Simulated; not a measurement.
# ZrTe, BLYP with spin-orbit coupling: a self-consistent calculation at fixed positions

Program: an electronic-structure code (development build), plane waves with its own PAW datasets. The cell is a known structure type with other elements put in, at an estimated volume. It was generated, and needn't be a real material.

## Input

Lengths are in Å, energies in eV and positions fractional. Keys for the starting density, mixing and convergence are left out.

```yaml
crystal:
  lattice:
    - [3.585434, 0.0, 0.0]
    - [0.0, 3.585434, 0.0]
    - [0.0, 0.0, 3.585434]
  atoms:
    - { symbol: Zr, position: [0.0, 0.0, 0.0] }
    - { symbol: Te, position: [0.5, 0.5, 0.5] }
kpoints:
  mp_grid: { grid: [5, 5, 5], shift: [0.0, 0.0, 0.0] }
magnetization:
  noncollinear: true
  spin_orbit: true
scf:
  occupations: { method: fermi_dirac }
hamiltonian:
  pseudopotentials: { kind: paw_fr }
  xc: blyp
basis:
  ecutwfc: 420
```

## Result

- Free energy: -11198.4542 eV per cell, -5599.2271 eV per atom (its zero depends on the PAW datasets)
- Energy extrapolated to zero smearing: -11198.4406 eV per cell
- Valence electrons: 28
- k-points at the start of the run: 10
- Spin: spinor wavefunctions, with every site's spin moment under 0.01 μB

Electrons near each atom are the smooth valence density's integral over a sphere (radii in Å: Zr 1.40, Te 1.40). The spheres may overlap, only waves up to 11 Å⁻¹ are summed, and the values aren't ionic charges.

| Atom | Electrons |
|---|---|
| Zr 1 | 10.01 |
| Te 2 | 14.32 |

Long-wave Fourier components of the smooth valence density, as the integral over the cell of the density times exp(-iG·r), in electrons:

| h k l | d, Å | Re | Im |
|---|---|---|---|
| 0 0 1 | 3.585 | -3.71 | 0.00 |
| 0 1 0 | 3.585 | -3.71 | 0.00 |
| 1 0 0 | 3.585 | -3.71 | 0.00 |
| 0 1 1 | 2.535 | 12.7 | 0.00 |
| 0 1 -1 | 2.535 | 12.7 | 0.00 |
| 1 0 1 | 2.535 | 12.7 | 0.00 |
| 1 0 -1 | 2.535 | 12.7 | 0.00 |
| 1 1 0 | 2.535 | 12.7 | 0.00 |
| 1 -1 0 | 2.535 | 12.7 | 0.00 |
| 1 1 1 | 2.070 | -2.93 | 0.00 |
| 1 1 -1 | 2.070 | -2.93 | 0.00 |
| 1 -1 1 | 2.070 | -2.93 | 0.00 |
| 1 -1 -1 | 2.070 | -2.93 | 0.00 |
| 0 0 2 | 1.793 | 7.66 | 0.00 |

This state isn't known to be the ground state.
